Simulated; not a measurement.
# Ir4Lu4Si4, r2SCAN: a self-consistent calculation at fixed positions

Program: an electronic-structure code (development build), plane waves with its own PAW datasets. The cell is strained, with displaced atoms. It was generated, and needn't be a real material.

## Input

Lengths are in Å, energies in eV and positions fractional. Keys for the starting density, mixing and convergence are left out.

```yaml
crystal:
  lattice:
    - [6.497582, 0.13818, -0.071855]
    - [0.085926, 3.994427, 0.136406]
    - [-0.08036, 0.245326, 7.669878]
  atoms:
    - { symbol: Ir, position: [0.341647, 0.258225, 0.43499] }
    - { symbol: Ir, position: [0.160618, 0.752662, 0.915241] }
    - { symbol: Ir, position: [0.842609, 0.250263, 0.06185] }
    - { symbol: Ir, position: [0.696469, 0.743041, 0.583819] }
    - { symbol: Lu, position: [0.963141, 0.27637, 0.691682] }
    - { symbol: Lu, position: [0.476062, 0.738599, 0.185308] }
    - { symbol: Lu, position: [0.483683, 0.253777, 0.809101] }
    - { symbol: Lu, position: [0.021194, 0.72523, 0.321756] }
    - { symbol: Si, position: [0.204856, 0.267305, 0.120704] }
    - { symbol: Si, position: [0.303367, 0.766054, 0.60306] }
    - { symbol: Si, position: [0.713072, 0.256324, 0.391042] }
    - { symbol: Si, position: [0.80371, 0.781849, 0.883174] }
kpoints:
  mp_grid: { grid: [3, 5, 3], shift: [0.5, 0.0, 0.0] }
magnetization:
  spin_polarized: false
scf:
  occupations: { method: fermi_dirac }
  lower_state_search: "off"
hamiltonian:
  pseudopotentials: { kind: paw }
  xc: r2scan
basis:
  ecutwfc: 500
```

## Result

- Free energy: -109337.8880 eV per cell, -9111.4907 eV per atom (its zero depends on the PAW datasets)
- Energy extrapolated to zero smearing: -109337.8118 eV per cell
- Valence electrons: 184
- k-points at the start of the run: 23
- Spin: not polarised

Electrons near each atom are the smooth valence density's integral over a sphere (radii in Å: Ir 1.40, Lu 1.40, Si 1.40). The spheres may overlap, only waves up to 11 Å⁻¹ are summed, and the values aren't ionic charges.

| Atom | Electrons |
|---|---|
| Ir 1 | 16.35 |
| Ir 2 | 16.27 |
| Ir 3 | 16.21 |
| Ir 4 | 16.36 |
| Lu 5 | 23.26 |
| Lu 6 | 23.08 |
| Lu 7 | 23.06 |
| Lu 8 | 23.10 |
| Si 9 | 3.93 |
| Si 10 | 3.90 |
| Si 11 | 3.77 |
| Si 12 | 4.16 |

Long-wave Fourier components of the smooth valence density, as its integral over the cell times exp(-iG·r), in electrons:

| h k l | d, Å | Re | Im |
|---|---|---|---|
| 0 0 1 | 7.655 | -1.10 | 4.62 |
| 1 0 0 | 6.492 | 2.91 | -2.06 |
| 1 0 -1 | 5.010 | 3.10 | -4.11 |
| 1 0 1 | 4.894 | -15.3 | -1.11 |
| 0 1 0 | 3.985 | -8.96 | -0.13 |
| 0 0 2 | 3.828 | -24.3 | 1.68 |
| 0 1 1 | 3.636 | 47.1 | 0.13 |
| 1 1 0 | 3.465 | 2.97 | 2.71 |
| 0 1 -1 | 3.442 | -40.8 | -2.10 |
| 1 0 -2 | 3.332 | -26.6 | -0.54 |
| 1 -1 0 | 3.332 | -9.78 | -2.61 |
| 1 0 2 | 3.264 | 31.2 | 5.44 |
| 2 0 0 | 3.246 | 41.9 | 16.1 |
| 1 1 1 | 3.212 | 29.2 | -7.94 |

This state isn't known to be the ground state.
